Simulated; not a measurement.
# Au6La, a composed functional: a self-consistent calculation at fixed positions

Program: an electronic-structure code (development build), plane waves with its own PAW datasets. The system is an isolated atom, molecule or cluster in a periodic box.

## Input

Lengths are in Å, energies in eV and positions fractional. Keys for the starting density, mixing and convergence are left out.

```yaml
crystal:
  lattice:
    - [14.004184, 0.0, 0.0]
    - [0.0, 14.155065, 0.0]
    - [0.0, 0.0, 13.855247]
  atoms:
    - { symbol: Au, position: [0.530041447, 0.694402468, 0.655525019] }
    - { symbol: Au, position: [0.691109963, 0.585732289, 0.548729371] }
    - { symbol: Au, position: [0.308890037, 0.596444589, 0.409711935] }
    - { symbol: Au, position: [0.463064503, 0.502367382, 0.312210454] }
    - { symbol: Au, position: [0.353386811, 0.411629551, 0.687789546] }
    - { symbol: Au, position: [0.51984481, 0.305597532, 0.576698879] }
    - { symbol: La, position: [0.477949483, 0.517201928, 0.530831545] }
kpoints:
  mp_grid: { grid: [1, 1, 1], shift: [0, 0, 0] }
magnetization:
  spin_polarized: true
scf:
  occupations: { method: gaussian, width: 0.019 }
hamiltonian:
  pseudopotentials: { kind: paw }
  xc: { preset: r2scan0, exx: 0.219 }
basis:
  ecutwfc: 500
```

## Result

- Free energy: -85220.9806 eV per cell, -12174.4258 eV per atom (its zero depends on the PAW datasets)
- Valence electrons: 125
- k-points at the start of the run: 1
- Spin: collinear
- Total spin moment of the cell: about 1.0 μB

Electrons near each atom are the smooth valence density's integral over a sphere (radii in Å: Au 1.40, La 1.40). The spheres may overlap, only waves up to 11 Å⁻¹ are summed, and the values aren't ionic charges. The spin moments are the program's own, from other spheres that don't overlap.

| Atom | Electrons | Spin moment, μB |
|---|---|---|
| Au 1 | 17.68 | 0.24 |
| Au 2 | 17.68 | 0.24 |
| Au 3 | 17.70 | 0.21 |
| Au 4 | 17.71 | 0.20 |
| Au 5 | 17.67 | -0.25 |
| Au 6 | 17.68 | -0.24 |
| La 7 | 7.98 | 0.04 |

Long-wave Fourier components of the smooth valence density, as its integral over the cell times exp(-iG·r), in electrons:

| h k l | d, Å | Re | Im |
|---|---|---|---|
| 0 1 0 | 14.155 | -88.5 | 11.7 |
| 1 0 0 | 14.004 | -89.5 | -14.7 |
| 0 0 1 | 13.855 | -84.4 | 21.6 |
| 1 1 0 | 9.955 | 52.2 | 12.7 |
| 1 -1 0 | 9.955 | 67.3 | 17.7 |
| 0 1 1 | 9.901 | 64.0 | -13.6 |
| 0 1 -1 | 9.901 | 53.2 | -5.39 |
| 1 0 1 | 9.849 | 49.7 | -14.5 |
| 1 0 -1 | 9.849 | 66.2 | 19.9 |
| 1 1 1 | 8.085 | -29.5 | -19.6 |
| 1 1 -1 | 8.085 | -39.4 | 10.9 |
| 1 -1 1 | 8.085 | -34.3 | 13.3 |
| 1 -1 -1 | 8.085 | -45.7 | -20.6 |
| 0 2 0 | 7.077 | 21.2 | -18.3 |

This state isn't known to be the ground state.
